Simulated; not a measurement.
# KAg2NiSe4, r2SCANh: a self-consistent calculation at fixed positions

Program: an electronic-structure code (development build), plane waves with its own PAW datasets. The cell is a known structure type with other elements put in, then strained and with its atoms displaced. It was generated, and needn't be a real material.

## Input

Lengths are in Å, energies in eV and positions fractional. Keys for the starting density, mixing and convergence are left out.

```yaml
crystal:
  lattice:
    - [-3.397711, 3.355421, 4.079426]
    - [3.377696, -3.285596, 4.006326]
    - [3.445931, 3.333816, -4.022611]
  atoms:
    - { symbol: K, position: [0.453829, 0.465134, 0.003576] }
    - { symbol: Ag, position: [0.778454, 0.258809, 0.50525] }
    - { symbol: Ag, position: [0.271867, 0.760419, 0.494102] }
    - { symbol: Ni, position: [0.007751, 0.986424, 0.00871] }
    - { symbol: Se, position: [0.288802, 0.326749, 0.359388] }
    - { symbol: Se, position: [0.652856, 0.010438, 0.987249] }
    - { symbol: Se, position: [0.944936, 0.936001, 0.582903] }
    - { symbol: Se, position: [0.976516, 0.66112, 0.944188] }
kpoints:
  mp_grid: { grid: [2, 2, 3], shift: [0, 0, 0] }
magnetization:
  spin_polarized: false
scf:
  occupations: { method: fermi_dirac }
hamiltonian:
  pseudopotentials: { kind: paw }
  xc: r2scanh
basis:
  ecutwfc: 500
```

## Result

The hybrid ran on the mesh above. Its free energy and density were then corrected to a 4×4×4 mesh, by adding the change that an r2SCAN run showed between the two meshes.

- Free energy: -44505.2002 eV per cell, -5563.1500 eV per atom (its zero depends on the PAW datasets)
- Valence electrons: 129
- k-points at the start of the run: 8
- Spin: not polarised

Electrons near each atom are the smooth valence density's integral over a sphere (radii in Å: K 1.40, Ag 1.40, Ni 1.38, Se 1.40). The spheres may overlap, only waves up to 11 Å⁻¹ are summed, and the values aren't ionic charges.

| Atom | Electrons |
|---|---|
| K 1 | 7.87 |
| Ag 2 | 18.10 |
| Ag 3 | 18.09 |
| Ni 4 | 19.03 |
| Se 5 | 15.31 |
| Se 6 | 15.14 |
| Se 7 | 15.04 |
| Se 8 | 15.82 |

Long-wave Fourier components of the smooth valence density, as its integral over the cell times exp(-iG·r), in electrons:

| h k l | d, Å | Re | Im |
|---|---|---|---|
| 1 0 -1 | 5.227 | 19.9 | 2.39 |
| 0 1 0 | 5.201 | 22.2 | 3.77 |
| 1 0 0 | 5.197 | 25.5 | 1.73 |
| 0 1 -1 | 5.110 | 23.8 | 3.88 |
| 0 0 1 | 4.811 | -3.28 | 0.93 |
| 1 -1 0 | 4.742 | 3.76 | 2.10 |
| 1 1 -1 | 4.042 | -23.0 | 9.44 |
| 1 -1 -1 | 3.412 | 12.6 | -0.31 |
| 1 -1 1 | 3.344 | 22.9 | -12.3 |
| 1 1 0 | 3.108 | 30.4 | 30.3 |
| 2 0 -1 | 3.100 | 47.3 | -37.7 |
| 1 1 -2 | 3.082 | 45.3 | 37.9 |
| 0 2 -1 | 3.053 | 40.3 | -28.9 |
| 0 1 1 | 2.862 | -3.01 | 17.0 |

This state isn't known to be the ground state.
